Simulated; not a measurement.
# SnRb2Au6Ge, PBE: a self-consistent calculation at fixed positions

Program: an electronic-structure code (development build), plane waves with its own PAW datasets. The cell is a crystal's, with a point defect. It was generated, and needn't be a real material.

## Input

Lengths are in Å, energies in eV and positions fractional. Keys for the starting density, mixing and convergence are left out.

```yaml
crystal:
  lattice:
    - [-0.005357, 5.04303, 5.011831]
    - [5.016594, 0.029844, 4.97663]
    - [5.031094, 5.022328, 0.015345]
  atoms:
    - { symbol: Sn, position: [0.987122, 0.976916, 0.031455] }
    - { symbol: Rb, position: [0.218222, 0.287073, 0.281907] }
    - { symbol: Rb, position: [0.784605, 0.734186, 0.73855] }
    - { symbol: Au, position: [0.760367, 0.260566, 0.219282] }
    - { symbol: Au, position: [0.239602, 0.754288, 0.259355] }
    - { symbol: Au, position: [0.238449, 0.741115, 0.767563] }
    - { symbol: Au, position: [0.770897, 0.233589, 0.763481] }
    - { symbol: Au, position: [0.227463, 0.242318, 0.774548] }
    - { symbol: Au, position: [0.746275, 0.747484, 0.264157] }
    - { symbol: Ge, position: [0.574167, 0.495815, 0.568974] }
kpoints:
  mp_grid: { grid: [3, 3, 3], shift: [0.5, 0.5, 0.0] }
magnetization:
  spin_polarized: false
scf:
  occupations: { method: fermi_dirac }
  lower_state_search: "off"
hamiltonian:
  pseudopotentials: { kind: paw }
  xc: pbe
basis:
  ecutwfc: 420
```

## Result

- Free energy: -95746.0610 eV per cell, -9574.6061 eV per atom (its zero depends on the PAW datasets)
- Energy extrapolated to zero smearing: -95746.0290 eV per cell
- Valence electrons: 160
- k-points at the start of the run: 14
- Spin: not polarised

Electrons near each atom are the smooth valence density's integral over a sphere (radii in Å: Sn 1.40, Rb 1.40, Au 1.40, Ge 1.40). The spheres may overlap, only waves up to 11 Å⁻¹ are summed, and the values aren't ionic charges.

| Atom | Electrons |
|---|---|
| Sn 1 | 13.19 |
| Rb 2 | 7.50 |
| Rb 3 | 7.49 |
| Au 4 | 17.87 |
| Au 5 | 17.85 |
| Au 6 | 17.94 |
| Au 7 | 18.35 |
| Au 8 | 17.80 |
| Au 9 | 18.14 |
| Ge 10 | 14.15 |

Long-wave Fourier components of the smooth valence density, as its integral over the cell times exp(-iG·r), in electrons:

| h k l | d, Å | Re | Im |
|---|---|---|---|
| 1 0 0 | 5.809 | 11.1 | 6.52 |
| 1 1 1 | 5.801 | 8.80 | 9.50 |
| 0 0 1 | 5.777 | 4.86 | 3.04 |
| 0 1 0 | 5.755 | -2.43 | 1.62 |
| 0 1 1 | 5.027 | 41.5 | -8.76 |
| 1 0 1 | 5.018 | 37.5 | -6.33 |
| 1 1 0 | 4.986 | 40.4 | -5.10 |
| 2 1 1 | 3.555 | -4.66 | -9.05 |
| 1 1 2 | 3.554 | -4.69 | -15.7 |
| 1 -1 0 | 3.548 | 1.46 | -2.11 |
| 1 0 -1 | 3.547 | 3.36 | -0.64 |
| 1 2 1 | 3.533 | -1.06 | -10.7 |
| 0 1 -1 | 3.519 | 1.39 | -0.39 |
| 2 1 2 | 3.033 | 10.5 | 9.62 |

This state isn't known to be the ground state.
